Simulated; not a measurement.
# Zn6Sm2Co3, PBE: a self-consistent calculation at fixed positions

Program: an electronic-structure code (development build), plane waves with its own PAW datasets. The cell is a known structure type with other elements put in, then strained and with its atoms displaced. It was generated, and needn't be a real material.

## Input

Lengths are in Å, energies in eV and positions fractional. Keys for the starting density, mixing and convergence are left out.

```yaml
crystal:
  lattice:
    - [7.411529, -0.020733, -0.023718]
    - [-3.723719, 6.469132, -0.041649]
    - [-0.012625, -0.032889, 3.984197]
  atoms:
    - { symbol: Zn, position: [0.190837, 0.99, 0.050449] }
    - { symbol: Zn, position: [0.820612, 0.81866, 0.015247] }
    - { symbol: Zn, position: [0.98702, 0.198352, 0.009472] }
    - { symbol: Sm, position: [0.330848, 0.656048, 0.026302] }
    - { symbol: Sm, position: [0.687217, 0.363294, 0.077372] }
    - { symbol: Co, position: [0.351048, 0.025586, 0.445259] }
    - { symbol: Co, position: [0.614688, 0.593587, 0.529019] }
    - { symbol: Co, position: [0.001619, 0.372858, 0.467281] }
    - { symbol: Zn, position: [0.684229, 0.997235, 0.475916] }
    - { symbol: Zn, position: [0.280647, 0.291569, 0.451752] }
    - { symbol: Zn, position: [0.006301, 0.688987, 0.444179] }
kpoints:
  mp_grid: { grid: [3, 3, 5], shift: [0.0, 0.5, 0.0] }
magnetization:
  spin_polarized: false
scf:
  occupations: { method: fermi_dirac }
  lower_state_search: "off"
hamiltonian:
  pseudopotentials: { kind: paw }
  xc: pbe
basis:
  ecutwfc: 420
```

## Result

- Free energy: -51771.3284 eV per cell, -4706.4844 eV per atom (its zero depends on the PAW datasets)
- Energy extrapolated to zero smearing: -51770.5022 eV per cell
- Valence electrons: 155
- k-points at the start of the run: 23
- Spin: not polarised

Electrons near each atom are the smooth valence density's integral over a sphere (radii in Å: Zn 1.40, Sm 1.40, Co 1.39). The spheres may overlap, only waves up to 11 Å⁻¹ are summed, and the values aren't ionic charges.

| Atom | Electrons |
|---|---|
| Zn 1 | 12.16 |
| Zn 2 | 11.46 |
| Zn 3 | 11.61 |
| Sm 4 | 13.68 |
| Sm 5 | 13.77 |
| Co 6 | 17.11 |
| Co 7 | 16.58 |
| Co 8 | 16.86 |
| Zn 9 | 11.23 |
| Zn 10 | 11.55 |
| Zn 11 | 11.50 |

Long-wave Fourier components of the smooth valence density, as its integral over the cell times exp(-iG·r), in electrons:

| h k l | d, Å | Re | Im |
|---|---|---|---|
| 0 1 0 | 6.458 | -2.09 | -4.09 |
| 1 -1 0 | 6.444 | 4.34 | -3.87 |
| 1 0 0 | 6.413 | 6.73 | -2.36 |
| 0 0 1 | 3.984 | -20.5 | -24.3 |
| 1 -2 0 | 3.732 | -11.7 | -20.2 |
| 1 1 0 | 3.714 | -9.80 | -23.9 |
| 2 -1 0 | 3.706 | -17.6 | 19.3 |
| 0 1 -1 | 3.416 | 13.8 | 9.61 |
| 1 0 -1 | 3.405 | 14.8 | 5.96 |
| 1 -1 1 | 3.393 | -2.32 | 10.2 |
| 1 -1 -1 | 3.385 | 13.5 | -2.75 |
| 0 1 1 | 3.366 | 2.98 | 2.44 |
| 1 0 1 | 3.363 | 3.14 | -0.65 |
| 0 2 0 | 3.229 | 3.23 | -1.45 |

This state isn't known to be the ground state.
